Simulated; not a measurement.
# Sn4Dy4Nd4, PBE: a self-consistent calculation at fixed positions

Program: an electronic-structure code (development build), plane waves with its own PAW datasets. The cell is a known structure type with other elements put in, then strained and with its atoms displaced. It was generated, and needn't be a real material.

## Input

Lengths are in Å, energies in eV and positions fractional. Keys for the starting density, mixing and convergence are left out.

```yaml
crystal:
  lattice:
    - [8.293583, 0.007729, -0.099919]
    - [0.004743, 5.207656, 0.00659]
    - [-0.114917, 0.01235, 9.614698]
  atoms:
    - { symbol: Sn, position: [0.25502, 0.279444, 0.422446] }
    - { symbol: Sn, position: [0.227023, 0.73361, 0.900962] }
    - { symbol: Sn, position: [0.768716, 0.219406, 0.1256] }
    - { symbol: Sn, position: [0.732018, 0.708316, 0.609294] }
    - { symbol: Dy, position: [0.151455, 0.249336, 0.068069] }
    - { symbol: Dy, position: [0.366872, 0.747674, 0.542652] }
    - { symbol: Dy, position: [0.637741, 0.224573, 0.441279] }
    - { symbol: Dy, position: [0.837056, 0.751711, 0.93571] }
    - { symbol: Nd, position: [0.012007, 0.243278, 0.660702] }
    - { symbol: Nd, position: [0.492584, 0.791808, 0.179784] }
    - { symbol: Nd, position: [0.519814, 0.286121, 0.814589] }
    - { symbol: Nd, position: [0.973856, 0.746762, 0.33392] }
kpoints:
  mp_grid: { grid: [2, 4, 2], shift: [0.5, 0.0, 0.5] }
magnetization:
  spin_polarized: false
scf:
  occupations: { method: fermi_dirac }
  lower_state_search: "off"
hamiltonian:
  pseudopotentials: { kind: paw }
  xc: pbe
basis:
  ecutwfc: 420
```

## Result

- Free energy: -95826.9062 eV per cell, -7985.5755 eV per atom (its zero depends on the PAW datasets)
- Energy extrapolated to zero smearing: -95823.9408 eV per cell
- Valence electrons: 192
- k-points at the start of the run: 8
- Spin: not polarised

Electrons near each atom are the smooth valence density's integral over a sphere (radii in Å: Sn 1.40, Dy 1.40, Nd 1.40). The spheres may overlap, only waves up to 11 Å⁻¹ are summed, and the values aren't ionic charges.

| Atom | Electrons |
|---|---|
| Sn 1 | 12.39 |
| Sn 2 | 12.28 |
| Sn 3 | 12.32 |
| Sn 4 | 12.37 |
| Dy 5 | 17.85 |
| Dy 6 | 17.94 |
| Dy 7 | 17.90 |
| Dy 8 | 17.85 |
| Nd 9 | 11.46 |
| Nd 10 | 11.46 |
| Nd 11 | 11.44 |
| Nd 12 | 11.44 |

Long-wave Fourier components of the smooth valence density, as its integral over the cell times exp(-iG·r), in electrons:

| h k l | d, Å | Re | Im |
|---|---|---|---|
| 0 0 1 | 9.613 | -5.88 | -1.75 |
| 1 0 0 | 8.292 | -2.63 | 3.13 |
| 1 0 -1 | 6.354 | 23.2 | 1.37 |
| 1 0 1 | 6.205 | 21.7 | 0.35 |
| 0 1 0 | 5.208 | -0.86 | 0.10 |
| 0 0 2 | 4.806 | 37.4 | -0.95 |
| 0 1 1 | 4.584 | -12.0 | -5.11 |
| 0 1 -1 | 4.574 | 17.4 | 10.3 |
| 1 1 0 | 4.414 | -4.24 | 2.05 |
| 1 -1 0 | 4.406 | 2.18 | 6.13 |
| 1 0 -2 | 4.202 | -4.57 | -7.29 |
| 2 0 0 | 4.146 | -21.3 | -2.81 |
| 1 0 2 | 4.116 | 2.16 | -9.63 |
| 1 -1 -1 | 4.028 | 5.96 | -7.66 |

This state isn't known to be the ground state.
